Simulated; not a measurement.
# Na2Tl2, PBE: a self-consistent calculation at fixed positions

Program: an electronic-structure code (development build), plane waves with its own PAW datasets. The cell matches entry 1522845 of the Crystallography Open Database, at 0.976 times its volume per atom.

## Input

Lengths are in Å, energies in eV and positions fractional. Keys for the starting density, mixing and convergence are left out.

```yaml
crystal:
  lattice:
    - [0.0, 3.700268, 3.700268]
    - [3.700268, 0.0, 3.700268]
    - [3.700268, 3.700268, 0.0]
  atoms:
    - { symbol: Na, position: [0.125, 0.125, 0.125] }
    - { symbol: Na, position: [0.875, 0.875, 0.875] }
    - { symbol: Tl, position: [0.375, 0.375, 0.375] }
    - { symbol: Tl, position: [0.625, 0.625, 0.625] }
kpoints:
  mp_grid: { grid: [4, 4, 4], shift: [0.0, 0.0, 0.0] }
magnetization:
  spin_polarized: false
scf:
  occupations: { method: fermi_dirac }
  lower_state_search: "off"
hamiltonian:
  pseudopotentials: { kind: paw }
  xc: pbe
basis:
  ecutwfc: 420
```

## Result

- Free energy: -25861.3777 eV per cell, -6465.3444 eV per atom (its zero depends on the PAW datasets)
- Energy extrapolated to zero smearing: -25861.3467 eV per cell
- Valence electrons: 44
- k-points at the start of the run: 8
- Spin: not polarised

Electrons near each atom are the smooth valence density's integral over a sphere (radii in Å: Na 1.40, Tl 1.40). The spheres may overlap, only waves up to 11 Å⁻¹ are summed, and the values aren't ionic charges.

| Atom | Electrons |
|---|---|
| Na 1 | 8.30 |
| Na 2 | 8.30 |
| Tl 3 | 11.32 |
| Tl 4 | 11.32 |

Long-wave Fourier components of the smooth valence density, as its integral over the cell times exp(-iG·r), in electrons:

| h k l | d, Å | Re | Im |
|---|---|---|---|
| 0 0 1 | 4.273 | -2.63 | 0.00 |
| 0 1 0 | 4.273 | -2.63 | 0.00 |
| 1 0 0 | 4.273 | -2.63 | 0.00 |
| 1 1 1 | 4.273 | 2.63 | 0.00 |
| 0 1 -1 | 2.616 | 24.1 | 0.00 |
| 1 0 -1 | 2.616 | 24.1 | 0.00 |
| 1 1 2 | 2.616 | -24.1 | 0.00 |
| 1 2 1 | 2.616 | -24.1 | 0.00 |
| 1 -1 0 | 2.616 | 24.1 | 0.00 |
| 2 1 1 | 2.616 | -24.1 | 0.00 |
| 0 1 2 | 2.231 | -1.65 | 0.00 |
| 0 2 1 | 2.231 | -1.65 | 0.00 |
| 1 0 2 | 2.231 | -1.65 | 0.00 |
| 1 1 -1 | 2.231 | 1.65 | 0.00 |

This state isn't known to be the ground state.
